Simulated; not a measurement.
# Mn4Ti2O8, PBE +U: a self-consistent calculation at fixed positions

Program: an electronic-structure code (development build), plane waves with its own PAW datasets. The cell is a known structure type with other elements put in, at an estimated volume. It was generated, and needn't be a real material.

## Input

Lengths are in Å, energies in eV and positions fractional. Keys for the starting density, mixing and convergence are left out.

```yaml
crystal:
  lattice:
    - [0.0, 4.17311292, 4.17311292]
    - [4.17311292, 0.0, 4.17311292]
    - [4.17311292, 4.17311292, 0.0]
  atoms:
    - { symbol: Mn, position: [0.5, 0.5, 0.5], spin: 4.5 }
    - { symbol: Mn, position: [0.0, 0.5, 0.5], spin: -4.5 }
    - { symbol: Mn, position: [0.5, 0.5, 0.0], spin: 4.5 }
    - { symbol: Mn, position: [0.5, 0.0, 0.5], spin: -4.5 }
    - { symbol: Ti, position: [0.875, 0.875, 0.875], spin: 1.0 }
    - { symbol: Ti, position: [0.125, 0.125, 0.125], spin: -1.0 }
    - { symbol: O, position: [0.25, 0.25, 0.25] }
    - { symbol: O, position: [0.25, 0.75, 0.75] }
    - { symbol: O, position: [0.25, 0.25, 0.75] }
    - { symbol: O, position: [0.75, 0.25, 0.75] }
    - { symbol: O, position: [0.75, 0.25, 0.25] }
    - { symbol: O, position: [0.75, 0.75, 0.75] }
    - { symbol: O, position: [0.25, 0.75, 0.25] }
    - { symbol: O, position: [0.75, 0.75, 0.25] }
kpoints:
  mp_grid: { grid: [4, 4, 4], shift: [0.0, 0.0, 0.0] }
magnetization:
  spin_polarized: true
scf:
  occupations: { method: fermi_dirac }
hamiltonian:
  pseudopotentials: { kind: paw }
  xc: pbe
  hubbard:
    projectors: all-electron-ortho-atomic
    sites: [{ species: Mn, l: d, u_eff: 4.28 }]
basis:
  ecutwfc: 420
```

## Result

- Free energy: -25138.4577 eV per cell, -1795.6041 eV per atom (its zero depends on the PAW datasets)
- Energy extrapolated to zero smearing: -25138.4577 eV per cell
- Valence electrons: 132
- k-points at the start of the run: 18
- Spin: collinear
- Total spin moment of the cell: about 0.0 μB

Electrons near each atom are the smooth valence density's integral over a sphere (radii in Å: Mn 1.40, Ti 1.40, O 0.95). The spheres may overlap, only waves up to 11 Å⁻¹ are summed, and the values aren't ionic charges. The spin moments are the program's own, from other spheres that don't overlap.

| Atom | Electrons | Spin moment, μB |
|---|---|---|
| Mn 1 | 14.63 | 4.08 |
| Mn 2 | 14.63 | -4.08 |
| Mn 3 | 14.63 | 4.08 |
| Mn 4 | 14.63 | -4.08 |
| Ti 5 | 12.65 | 0.00 |
| Ti 6 | 12.65 | 0.00 |
| O 7 | 5.82 | -0.01 |
| O 8 | 5.82 | 0.01 |
| O 9 | 5.82 | -0.01 |
| O 10 | 5.82 | 0.01 |
| O 11 | 5.82 | 0.01 |
| O 12 | 5.82 | -0.01 |
| O 13 | 5.82 | 0.01 |
| O 14 | 5.82 | -0.01 |

Long-wave Fourier components of the smooth valence density, as its integral over the cell times exp(-iG·r), in electrons:

| h k l | d, Å | Re | Im |
|---|---|---|---|
| 0 0 1 | 4.819 | -11.9 | 0.00 |
| 0 1 0 | 4.819 | -11.9 | 0.00 |
| 1 0 0 | 4.819 | -11.9 | 0.00 |
| 1 1 1 | 4.819 | 11.9 | 0.00 |
| 1 2 1 | 2.951 | -14.2 | 0.00 |
| 2 1 1 | 2.951 | -14.2 | 0.00 |
| 0 1 -1 | 2.951 | 14.2 | 0.00 |
| 1 0 -1 | 2.951 | 14.2 | 0.00 |
| 1 1 2 | 2.951 | -14.2 | 0.00 |
| 1 -1 0 | 2.951 | 14.2 | 0.00 |
| 0 1 2 | 2.517 | -27.4 | 0.00 |
| 0 2 1 | 2.517 | -27.4 | 0.00 |
| 1 0 2 | 2.517 | -27.4 | 0.00 |
| 1 1 -1 | 2.517 | 27.4 | 0.00 |

This state isn't known to be the ground state.
